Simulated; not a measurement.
# LuCl, PBE: a self-consistent calculation at fixed positions

Program: an electronic-structure code (development build), plane waves with its own PAW datasets. The cell is a known structure type with other elements put in, at an estimated volume. It was generated, and needn't be a real material.

## Input

Lengths are in Å, energies in eV and positions fractional. Keys for the starting density, mixing and convergence are left out.

```yaml
crystal:
  lattice:
    - [0.0, 2.729245, 2.729245]
    - [2.729245, 0.0, 2.729245]
    - [2.729245, 2.729245, 0.0]
  atoms:
    - { symbol: Lu, position: [0.0, 0.0, 0.0] }
    - { symbol: Cl, position: [0.5, 0.5, 0.5] }
kpoints:
  mp_grid: { grid: [6, 6, 6], shift: [0.0, 0.0, 0.0] }
magnetization:
  spin_polarized: false
scf:
  occupations: { method: tetrahedron }
  lower_state_search: "off"
hamiltonian:
  pseudopotentials: { kind: paw }
  xc: pbe
basis:
  ecutwfc: 420
```

## Result

- Free energy: -15813.2209 eV per cell, -7906.6105 eV per atom (its zero depends on the PAW datasets)
- Valence electrons: 32
- k-points at the start of the run: 16
- Spin: not polarised

Electrons near each atom are the smooth valence density's integral over a sphere (radii in Å: Lu 1.40, Cl 1.28). The spheres may overlap, only waves up to 11 Å⁻¹ are summed, and the values aren't ionic charges.

| Atom | Electrons |
|---|---|
| Lu 1 | 22.98 |
| Cl 2 | 6.38 |

Long-wave Fourier components of the smooth valence density, as its integral over the cell times exp(-iG·r), in electrons:

| h k l | d, Å | Re | Im |
|---|---|---|---|
| 0 0 1 | 3.151 | 14.0 | 0.00 |
| 0 1 0 | 3.151 | 14.0 | 0.00 |
| 1 0 0 | 3.151 | 14.0 | 0.00 |
| 1 1 1 | 3.151 | 14.0 | 0.00 |
| 0 1 1 | 2.729 | 19.1 | 0.00 |
| 1 0 1 | 2.729 | 19.1 | 0.00 |
| 1 1 0 | 2.729 | 19.1 | 0.00 |
| 0 1 -1 | 1.930 | 13.4 | 0.00 |
| 1 0 -1 | 1.930 | 13.4 | 0.00 |
| 1 1 2 | 1.930 | 13.4 | 0.00 |
| 1 -1 0 | 1.930 | 13.4 | 0.00 |
| 1 2 1 | 1.930 | 13.4 | 0.00 |
| 2 1 1 | 1.930 | 13.4 | 0.00 |
| 1 1 -1 | 1.646 | 9.36 | 0.00 |

This state isn't known to be the ground state.
